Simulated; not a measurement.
# Cs2Y2Cd2Se6, PBE: a self-consistent calculation at fixed positions

Program: an electronic-structure code (development build), plane waves with its own PAW datasets. The cell matches entry 4313788 of the Crystallography Open Database, at 1.049 times its volume per atom.

## Input

Lengths are in Å, energies in eV and positions fractional. Keys for the starting density, mixing and convergence are left out.

```yaml
crystal:
  lattice:
    - [4.307033, 0.0, 0.0]
    - [2.153517, -8.037201, 0.0]
    - [0.0, 0.0, -11.242529]
  atoms:
    - { symbol: Cs, position: [0.74239, 0.51522, 0.75] }
    - { symbol: Cs, position: [0.25761, 0.48478, 0.25] }
    - { symbol: "Y", position: [0.0, 0.0, 0.0] }
    - { symbol: "Y", position: [0.0, 0.0, 0.5] }
    - { symbol: Cd, position: [0.45766, 0.08468, 0.75] }
    - { symbol: Cd, position: [0.54234, 0.91532, 0.25] }
    - { symbol: Se, position: [0.37962, 0.24076, 0.95493] }
    - { symbol: Se, position: [0.62038, 0.75924, 0.45493] }
    - { symbol: Se, position: [0.62038, 0.75924, 0.04507] }
    - { symbol: Se, position: [0.37962, 0.24076, 0.54507] }
    - { symbol: Se, position: [0.05921, 0.88158, 0.75] }
    - { symbol: Se, position: [0.94079, 0.11842, 0.25] }
kpoints:
  mp_grid: { grid: [4, 3, 2], shift: [0.5, 0.5, 0.5] }
magnetization:
  spin_polarized: false
scf:
  occupations: { method: fermi_dirac }
  lower_state_search: "off"
hamiltonian:
  pseudopotentials: { kind: paw }
  xc: pbe
basis:
  ecutwfc: 420
```

## Result

- Free energy: -68378.8736 eV per cell, -5698.2395 eV per atom (its zero depends on the PAW datasets)
- Energy extrapolated to zero smearing: -68378.8736 eV per cell
- Valence electrons: 176
- k-points at the start of the run: 6
- Spin: not polarised

Electrons near each atom are the smooth valence density's integral over a sphere (radii in Å: Cs 1.40, Y 1.40, Cd 1.40, Se 1.40). The spheres may overlap, only waves up to 11 Å⁻¹ are summed, and the values aren't ionic charges.

| Atom | Electrons |
|---|---|
| Cs 1 | 6.70 |
| Cs 2 | 6.70 |
| Y 3 | 8.70 |
| Y 4 | 8.70 |
| Cd 5 | 18.80 |
| Cd 6 | 18.80 |
| Se 7 | 15.04 |
| Se 8 | 15.04 |
| Se 9 | 15.04 |
| Se 10 | 15.04 |
| Se 11 | 15.08 |
| Se 12 | 15.08 |

Long-wave Fourier components of the smooth valence density, as its integral over the cell times exp(-iG·r), in electrons:

| h k l | d, Å | Re | Im |
|---|---|---|---|
| 0 1 0 | 8.037 | 62.2 | 0.00 |
| 0 1 1 | 6.538 | 13.6 | 0.00 |
| 0 1 -1 | 6.538 | -13.6 | 0.00 |
| 0 0 2 | 5.621 | -11.0 | 0.00 |
| 0 1 2 | 4.606 | -19.9 | 0.00 |
| 0 1 -2 | 4.606 | -19.9 | 0.00 |
| 1 0 0 | 4.160 | -30.9 | 0.00 |
| 1 1 0 | 4.160 | -30.9 | 0.00 |
| 0 2 0 | 4.019 | -10.7 | 0.00 |
| 1 0 1 | 3.902 | 18.0 | 0.00 |
| 1 0 -1 | 3.902 | -18.0 | 0.00 |
| 1 1 1 | 3.902 | -18.0 | 0.00 |
| 1 1 -1 | 3.902 | 18.0 | 0.00 |
| 0 2 1 | 3.784 | 5.16 | 0.00 |

This state isn't known to be the ground state.
